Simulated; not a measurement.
# F2Ba2O2Pd, LDA +U with spin-orbit coupling: a self-consistent calculation at fixed positions

Program: an electronic-structure code (development build), plane waves with its own PAW datasets. The cell is strained, with displaced atoms. It was generated, and needn't be a real material.

## Input

Lengths are in Å, energies in eV and positions fractional. Keys for the starting density, mixing and convergence are left out.

```yaml
crystal:
  lattice:
    - [-0.052409, 4.2265, -0.074543]
    - [4.050054, -0.052409, 0.034767]
    - [1.939842, 2.213505, -7.11396]
  atoms:
    - { symbol: F, position: [0.723608, 0.243747, 0.507671] }
    - { symbol: F, position: [0.255487, 0.736075, 0.507927] }
    - { symbol: Ba, position: [0.342082, 0.359119, 0.268848] }
    - { symbol: Ba, position: [0.637497, 0.643588, 0.729016] }
    - { symbol: O, position: [0.507123, 0.996648, 0.986146] }
    - { symbol: O, position: [0.032632, 0.546144, 0.987972] }
    - { symbol: Pd, position: [0.011558, 0.983098, 0.017461], spin: 1, spin_axis: [0.25197, 0.28751, -0.92404] }
kpoints:
  mp_grid: { grid: [5, 5, 3], shift: [0.0, 0.0, 0.5] }
magnetization:
  noncollinear: true
  spin_orbit: true
scf:
  occupations: { method: fermi_dirac, width: 0.0138 }
hamiltonian:
  pseudopotentials: { kind: paw_fr }
  xc: lda
  hubbard:
    projectors: all-electron-ortho-atomic
    sites: [{ species: Pd, l: d, u_eff: 2.55 }]
basis:
  ecutwfc: 420
```

## Result

- Free energy: -21119.1192 eV per cell, -3017.0170 eV per atom (its zero depends on the PAW datasets)
- Energy extrapolated to zero smearing: -21119.1185 eV per cell
- Valence electrons: 64
- k-points at the start of the run: 75
- Spin: spinor wavefunctions
- Total spin moment of the cell: about (0.0, 0.0, -0.1) μB

Electrons near each atom are the smooth valence density's integral over a sphere (radii in Å: F 0.96, Ba 1.40, O 0.95, Pd 1.40). The spheres may overlap, only waves up to 11 Å⁻¹ are summed, and the values aren't ionic charges. The spin moments are the program's own, under a smooth weight round each atom that overlaps its neighbours', so an atom can show some of a neighbour's spin and they needn't add up to the total.

| Atom | Electrons | Spin moment (x, y, z), μB |
|---|---|---|
| F 1 | 6.68 | 0.00, 0.00, 0.00 |
| F 2 | 6.68 | 0.00, 0.00, 0.00 |
| Ba 3 | 7.37 | 0.00, 0.00, 0.00 |
| Ba 4 | 7.42 | 0.00, 0.00, 0.00 |
| O 5 | 5.57 | 0.00, 0.00, -0.01 |
| O 6 | 5.66 | -0.01, 0.01, -0.03 |
| Pd 7 | 17.59 | -0.01, 0.01, -0.03 |

Eigenvalues of the Hubbard occupation matrices (spin and orbital together):

- Pd 7 4d: 0.53 0.53 0.95 0.95 0.96 0.98 0.99 0.99 0.99 0.99

Long-wave Fourier components of the smooth valence density, as the integral over the cell of the density times exp(-iG·r), in electrons:

| h k l | d, Å | Re | Im |
|---|---|---|---|
| 0 0 1 | 7.090 | 12.3 | -0.18 |
| 1 0 1 | 4.087 | 7.15 | -3.99 |
| 1 0 0 | 4.009 | 6.05 | -2.26 |
| 0 1 0 | 3.910 | 7.03 | 3.09 |
| 0 1 1 | 3.877 | 6.87 | 1.55 |
| 0 0 2 | 3.545 | 25.4 | -2.53 |
| 1 0 2 | 3.206 | 16.5 | -3.88 |
| 0 1 -1 | 3.100 | 18.4 | 3.84 |
| 1 0 -1 | 3.096 | 19.1 | 0.32 |
| 0 1 2 | 3.050 | 17.0 | 0.15 |
| 1 -1 0 | 2.960 | -1.74 | -1.67 |
| 1 1 1 | 2.887 | -1.51 | 0.18 |
| 1 -1 1 | 2.767 | 11.9 | -4.40 |
| 1 -1 -1 | 2.697 | 11.7 | 0.36 |

This state isn't known to be the ground state.
